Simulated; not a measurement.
# PtSb2Cl6, a composed functional: a self-consistent calculation at fixed positions

Program: an electronic-structure code (development build), plane waves with its own PAW datasets. The cell is a known structure type with other elements put in, then strained and with its atoms displaced. It was generated, and needn't be a real material.

## Input

Lengths are in Å, energies in eV and positions fractional. Keys for the starting density, mixing and convergence are left out.

```yaml
crystal:
  lattice:
    - [-0.037451, 4.722798, 4.82284]
    - [4.658383, -0.001104, 4.786493]
    - [4.692235, 4.720303, -0.034956]
  atoms:
    - { symbol: Pt, position: [0.990936, 0.008868, 0.996481] }
    - { symbol: Sb, position: [0.258252, 0.239588, 0.247958] }
    - { symbol: Sb, position: [0.744478, 0.757647, 0.749686] }
    - { symbol: Cl, position: [0.783399, 0.229277, 0.230808] }
    - { symbol: Cl, position: [0.241619, 0.757411, 0.226977] }
    - { symbol: Cl, position: [0.23939, 0.755462, 0.770156] }
    - { symbol: Cl, position: [0.752221, 0.245396, 0.75582] }
    - { symbol: Cl, position: [0.219633, 0.234905, 0.781807] }
    - { symbol: Cl, position: [0.776253, 0.767335, 0.213562] }
kpoints:
  mp_grid: { grid: [3, 4, 3], shift: [0.5, 0.0, 0.5] }
magnetization:
  spin_polarized: false
scf:
  occupations: { method: fermi_dirac }
  lower_state_search: "off"
hamiltonian:
  pseudopotentials: { kind: paw }
  xc: { exchange: r2scan, correlation: pbe }
basis:
  ecutwfc: 500
```

## Result

- Free energy: -32034.1594 eV per cell, -3559.3510 eV per atom (its zero depends on the PAW datasets)
- Energy extrapolated to zero smearing: -32034.0547 eV per cell
- Valence electrons: 90
- k-points at the start of the run: 19
- Spin: not polarised

Electrons near each atom are the smooth valence density's integral over a sphere (radii in Å: Pt 1.40, Sb 1.40, Cl 1.28). The spheres may overlap, only waves up to 11 Å⁻¹ are summed, and the values aren't ionic charges.

| Atom | Electrons |
|---|---|
| Pt 1 | 17.72 |
| Sb 2 | 12.67 |
| Sb 3 | 12.67 |
| Cl 4 | 6.40 |
| Cl 5 | 6.28 |
| Cl 6 | 6.29 |
| Cl 7 | 6.28 |
| Cl 8 | 6.34 |
| Cl 9 | 6.33 |

Long-wave Fourier components of the smooth valence density, as its integral over the cell times exp(-iG·r), in electrons:

| h k l | d, Å | Re | Im |
|---|---|---|---|
| 1 0 0 | 5.508 | 18.0 | 0.77 |
| 0 0 1 | 5.504 | 20.1 | 0.43 |
| 0 1 0 | 5.453 | 18.9 | -0.78 |
| 1 1 1 | 5.451 | 17.1 | 0.42 |
| 1 1 0 | 4.822 | 2.06 | -0.18 |
| 1 0 1 | 4.722 | 1.60 | -0.10 |
| 0 1 1 | 4.694 | 1.74 | -0.77 |
| 1 0 -1 | 3.389 | 23.6 | 0.39 |
| 2 1 1 | 3.374 | 23.0 | -0.78 |
| 0 1 -1 | 3.373 | 23.1 | 0.17 |
| 1 2 1 | 3.338 | 22.8 | 0.08 |
| 1 -1 0 | 3.330 | 22.6 | 1.85 |
| 1 1 2 | 3.328 | 22.8 | 0.38 |
| 2 1 0 | 2.907 | 9.42 | 0.40 |

This state isn't known to be the ground state.
